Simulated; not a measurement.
# F5KNbCs2, a composed functional: a self-consistent calculation at fixed positions

Program: an electronic-structure code (development build), plane waves with its own PAW datasets. The cell is a crystal's, with a point defect. It was generated, and needn't be a real material.

## Input

Lengths are in Å, energies in eV and positions fractional. Keys for the starting density, mixing and convergence are left out.

```yaml
crystal:
  lattice:
    - [0.0389, 4.715691, 4.746743]
    - [4.518553, 0.05137, 4.734273]
    - [4.365477, 4.550146, 0.204445]
  atoms:
    - { symbol: F, position: [0.812958, 0.213433, 0.212322] }
    - { symbol: F, position: [0.179901, 0.787606, 0.232036] }
    - { symbol: F, position: [0.203918, 0.804473, 0.78878] }
    - { symbol: F, position: [0.758859, 0.196575, 0.802556] }
    - { symbol: F, position: [0.216638, 0.201466, 0.816275] }
    - { symbol: K, position: [0.496957, 0.481976, 0.534618] }
    - { symbol: Nb, position: [0.002415, 0.988953, 0.008593] }
    - { symbol: Cs, position: [0.225218, 0.252903, 0.263572] }
    - { symbol: Cs, position: [0.751637, 0.759583, 0.737334] }
kpoints:
  mp_grid: { grid: [4, 4, 4], shift: [0.0, 0.5, 0.5] }
magnetization:
  spin_polarized: false
scf:
  occupations: { method: fermi_dirac }
  lower_state_search: "off"
hamiltonian:
  pseudopotentials: { kind: paw }
  xc: { exchange: r2scan, correlation: pbe }
total_charge: -1
basis:
  ecutwfc: 500
```

## Result

- Free energy: -21523.2711 eV per cell, -2391.4746 eV per atom (its zero depends on the PAW datasets)
- Energy extrapolated to zero smearing: -21523.1706 eV per cell
- Valence electrons: 76
- k-points at the start of the run: 32
- Spin: not polarised

Electrons near each atom are the smooth valence density's integral over a sphere (radii in Å: F 0.96, K 1.40, Nb 1.40, Cs 1.40). The spheres may overlap, only waves up to 11 Å⁻¹ are summed, and the values aren't ionic charges.

| Atom | Electrons |
|---|---|
| F 1 | 6.84 |
| F 2 | 6.87 |
| F 3 | 6.89 |
| F 4 | 6.79 |
| F 5 | 6.81 |
| K 6 | 7.92 |
| Nb 7 | 12.59 |
| Cs 8 | 6.75 |
| Cs 9 | 6.75 |

Long-wave Fourier components of the smooth valence density, as its integral over the cell times exp(-iG·r), in electrons:

| h k l | d, Å | Re | Im |
|---|---|---|---|
| 1 1 1 | 5.365 | 8.30 | -5.51 |
| 1 0 0 | 5.304 | 13.0 | -5.79 |
| 0 1 0 | 5.295 | 12.8 | -6.15 |
| 0 0 1 | 5.057 | 10.7 | 6.21 |
| 1 1 0 | 4.631 | 24.3 | -0.37 |
| 1 0 1 | 4.602 | 13.2 | -5.72 |
| 0 1 1 | 4.418 | 14.0 | -0.99 |
| 2 1 1 | 3.345 | 15.8 | -6.69 |
| 1 2 1 | 3.268 | 15.6 | 2.27 |
| 1 -1 0 | 3.231 | 6.24 | -2.30 |
| 0 1 -1 | 3.189 | 15.6 | -3.51 |
| 1 1 2 | 3.146 | 3.63 | -2.70 |
| 1 0 -1 | 3.130 | 15.1 | 2.53 |
| 2 2 1 | 2.844 | 1.74 | 4.65 |

This state isn't known to be the ground state.
